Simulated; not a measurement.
# O4Ta4N4, PBE: a self-consistent calculation at fixed positions

Program: an electronic-structure code (development build), plane waves with its own PAW datasets. The cell matches entry 1525454 of the Crystallography Open Database, at 1.004 times its volume per atom.

## Input

Lengths are in Å, energies in eV and positions fractional. Keys for the starting density, mixing and convergence are left out.

```yaml
crystal:
  lattice:
    - [4.97388, 0.0, 0.0]
    - [0.0, 5.042962, 0.0]
    - [-0.862149, 0.0, 5.119042]
  atoms:
    - { symbol: O, position: [0.065, 0.3331, 0.3439] }
    - { symbol: O, position: [0.935, 0.8331, 0.1561] }
    - { symbol: O, position: [0.935, 0.6669, 0.6561] }
    - { symbol: O, position: [0.065, 0.1669, 0.8439] }
    - { symbol: Ta, position: [0.2921, 0.044, 0.215] }
    - { symbol: Ta, position: [0.7079, 0.544, 0.285] }
    - { symbol: Ta, position: [0.7079, 0.956, 0.785] }
    - { symbol: Ta, position: [0.2921, 0.456, 0.715] }
    - { symbol: "N", position: [0.4425, 0.7529, 0.4819] }
    - { symbol: "N", position: [0.5575, 0.2529, 0.0181] }
    - { symbol: "N", position: [0.5575, 0.2471, 0.5181] }
    - { symbol: "N", position: [0.4425, 0.7471, 0.9819] }
kpoints:
  mp_grid: { grid: [4, 4, 4], shift: [0.0, 0.0, 0.0] }
magnetization:
  spin_polarized: false
scf:
  occupations: { method: fermi_dirac }
  lower_state_search: "off"
hamiltonian:
  pseudopotentials: { kind: paw }
  xc: pbe
basis:
  ecutwfc: 420
```

## Result

- Free energy: -43547.7618 eV per cell, -3628.9802 eV per atom (its zero depends on the PAW datasets)
- Energy extrapolated to zero smearing: -43547.7618 eV per cell
- Valence electrons: 96
- k-points at the start of the run: 30
- Spin: not polarised

Electrons near each atom are the smooth valence density's integral over a sphere (radii in Å: O 0.95, Ta 1.40, N 1.02). The spheres may overlap, only waves up to 11 Å⁻¹ are summed, and the values aren't ionic charges.

| Atom | Electrons |
|---|---|
| O 1 | 5.80 |
| O 2 | 5.80 |
| O 3 | 5.80 |
| O 4 | 5.80 |
| Ta 5 | 11.65 |
| Ta 6 | 11.65 |
| Ta 7 | 11.65 |
| Ta 8 | 11.65 |
| N 9 | 5.14 |
| N 10 | 5.14 |
| N 11 | 5.14 |
| N 12 | 5.14 |

Long-wave Fourier components of the smooth valence density, as its integral over the cell times exp(-iG·r), in electrons:

| h k l | d, Å | Re | Im |
|---|---|---|---|
| 1 0 0 | 4.905 | -6.70 | 0.00 |
| 0 1 1 | 3.592 | 11.7 | 0.00 |
| 0 1 -1 | 3.592 | 11.7 | 0.00 |
| 1 1 0 | 3.516 | -9.10 | 0.00 |
| 1 -1 0 | 3.516 | 9.10 | 0.00 |
| 1 1 -1 | 3.074 | 24.4 | 0.00 |
| 1 -1 -1 | 3.074 | 24.4 | 0.00 |
| 1 1 1 | 2.749 | -15.0 | 0.00 |
| 1 -1 1 | 2.749 | -15.0 | 0.00 |
| 0 0 2 | 2.559 | -13.5 | 0.00 |
| 0 2 0 | 2.522 | -2.43 | 0.00 |
| 2 0 0 | 2.452 | 2.11 | 0.00 |
| 1 0 -2 | 2.442 | -9.69 | 0.00 |
| 0 1 2 | 2.282 | 7.06 | 0.00 |

This state isn't known to be the ground state.
